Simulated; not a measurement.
# P2O6Ge2F2, r2SCAN: a self-consistent calculation at fixed positions

Program: an electronic-structure code (development build), plane waves with its own PAW datasets. The cell is a known structure type with other elements put in, at an estimated volume. It was generated, and needn't be a real material.

## Input

Lengths are in Å, energies in eV and positions fractional. Keys for the starting density, mixing and convergence are left out.

```yaml
crystal:
  lattice:
    - [3.743379, 5.640937, 0.0]
    - [-3.777705, 5.640937, 0.0]
    - [0.325141, 0.430262, 3.839923]
  atoms:
    - { symbol: P, position: [0.6478, 0.8063, 0.2875] }
    - { symbol: P, position: [0.3522, 0.1937, 0.7125] }
    - { symbol: O, position: [0.3049, 0.4942, 0.7178] }
    - { symbol: O, position: [0.6951, 0.5058, 0.2822] }
    - { symbol: O, position: [0.396, 0.8862, 0.6806] }
    - { symbol: O, position: [0.604, 0.1138, 0.3194] }
    - { symbol: Ge, position: [0.1629, 0.7815, 0.7345] }
    - { symbol: Ge, position: [0.8371, 0.2185, 0.2655] }
    - { symbol: O, position: [0.079, 0.8547, 0.2483] }
    - { symbol: O, position: [0.921, 0.1453, 0.7517] }
    - { symbol: F, position: [0.848, 0.7577, 0.8282] }
    - { symbol: F, position: [0.152, 0.2423, 0.1718] }
kpoints:
  mp_grid: { grid: [3, 3, 5], shift: [0.0, 0.5, 0.0] }
magnetization:
  spin_polarized: false
scf:
  occupations: { method: gaussian, width: 0.1877 }
  lower_state_search: "off"
hamiltonian:
  pseudopotentials: { kind: paw }
  xc: r2scan
basis:
  ecutwfc: 500
```

## Result

- Free energy: -15145.8966 eV per cell, -1262.1580 eV per atom (its zero depends on the PAW datasets)
- Energy extrapolated to zero smearing: -15145.8960 eV per cell
- Valence electrons: 88
- k-points at the start of the run: 23
- Spin: not polarised

Electrons near each atom are the smooth valence density's integral over a sphere (radii in Å: P 1.39, O 0.95, Ge 1.40, F 0.96). The spheres may overlap, only waves up to 11 Å⁻¹ are summed, and the values aren't ionic charges.

| Atom | Electrons |
|---|---|
| P 1 | 4.25 |
| P 2 | 4.25 |
| O 3 | 5.65 |
| O 4 | 5.65 |
| O 5 | 5.66 |
| O 6 | 5.66 |
| Ge 7 | 13.30 |
| Ge 8 | 13.30 |
| O 9 | 5.60 |
| O 10 | 5.60 |
| F 11 | 6.69 |
| F 12 | 6.69 |

Long-wave Fourier components of the smooth valence density, as its integral over the cell times exp(-iG·r), in electrons:

| h k l | d, Å | Re | Im |
|---|---|---|---|
| 0 1 0 | 6.266 | 12.0 | 0.00 |
| 1 0 0 | 6.195 | 13.3 | 0.00 |
| 1 1 0 | 5.606 | 17.1 | 0.00 |
| 0 0 1 | 3.840 | -3.56 | 0.00 |
| 1 -1 0 | 3.747 | -7.43 | 0.00 |
| 1 0 1 | 3.475 | 28.1 | 0.00 |
| 1 2 0 | 3.361 | -6.36 | 0.00 |
| 1 1 1 | 3.346 | -15.6 | 0.00 |
| 2 1 0 | 3.328 | 20.3 | 0.00 |
| 0 1 -1 | 3.287 | 22.3 | 0.00 |
| 0 1 1 | 3.262 | -25.1 | 0.00 |
| 0 2 0 | 3.133 | -22.9 | 0.00 |
| 2 0 0 | 3.097 | -13.1 | 0.00 |
| 1 0 -1 | 3.087 | -13.5 | 0.00 |

This state isn't known to be the ground state.
